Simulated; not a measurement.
# Pr2Hg2, PBE: a self-consistent calculation at fixed positions

Program: an electronic-structure code (development build), plane waves with its own PAW datasets. The cell is strained, with displaced atoms. It was generated, and needn't be a real material.

## Input

Lengths are in Å, energies in eV and positions fractional. Keys for the starting density, mixing and convergence are left out.

```yaml
crystal:
  lattice:
    - [7.757736, -0.005291, -0.14766]
    - [-0.002646, 3.913686, -0.052996]
    - [-0.07383, -0.052996, 3.927354]
  atoms:
    - { symbol: Pr, position: [0.25233, 0.460838, 0.597613], spin: 2.0 }
    - { symbol: Pr, position: [0.752108, 0.600591, 0.522695], spin: 2.0 }
    - { symbol: Hg, position: [0.033996, 0.941936, 0.941533] }
    - { symbol: Hg, position: [0.455144, 0.960434, 0.058158] }
kpoints:
  mp_grid: { grid: [3, 5, 5], shift: [0.0, 0.5, 0.5] }
magnetization:
  spin_polarized: true
scf:
  occupations: { method: fermi_dirac }
hamiltonian:
  pseudopotentials: { kind: paw }
  xc: pbe
basis:
  ecutwfc: 420
```

## Result

- Free energy: -41497.2253 eV per cell, -10374.3063 eV per atom (its zero depends on the PAW datasets)
- Energy extrapolated to zero smearing: -41497.0186 eV per cell
- Valence electrons: 66
- k-points at the start of the run: 38
- Spin: collinear
- Total spin moment of the cell: about 5.4 μB

Electrons near each atom are the smooth valence density's integral over a sphere (radii in Å: Pr 1.40, Hg 1.40). The spheres may overlap, only waves up to 11 Å⁻¹ are summed, and the values aren't ionic charges. The spin moments are the program's own, from other spheres that don't overlap.

| Atom | Electrons | Spin moment, μB |
|---|---|---|
| Pr 1 | 10.50 | 2.23 |
| Pr 2 | 10.41 | 2.40 |
| Hg 3 | 18.70 | 0.03 |
| Hg 4 | 18.67 | 0.04 |

Long-wave Fourier components of the smooth valence density, as its integral over the cell times exp(-iG·r), in electrons:

| h k l | d, Å | Re | Im |
|---|---|---|---|
| 1 0 0 | 7.754 | 0.29 | -9.10 |
| 0 0 1 | 3.924 | 14.3 | 5.58 |
| 0 1 0 | 3.913 | 15.0 | 11.7 |
| 2 0 0 | 3.877 | 11.1 | 2.22 |
| 1 0 -1 | 3.556 | -2.51 | -17.5 |
| 1 -1 0 | 3.496 | 3.42 | -7.08 |
| 1 1 0 | 3.490 | -3.88 | -3.75 |
| 1 0 1 | 3.449 | 2.80 | 2.14 |
| 2 0 -1 | 2.812 | 24.6 | 4.44 |
| 0 1 -1 | 2.809 | 29.2 | 8.16 |
| 2 -1 0 | 2.757 | 28.0 | -3.16 |
| 2 1 0 | 2.751 | 28.2 | 5.68 |
| 0 1 1 | 2.734 | 27.9 | 1.14 |
| 2 0 1 | 2.707 | 31.1 | -2.14 |

This state isn't known to be the ground state. An open f shell has many self-consistent states, and a run often ends in a higher one.
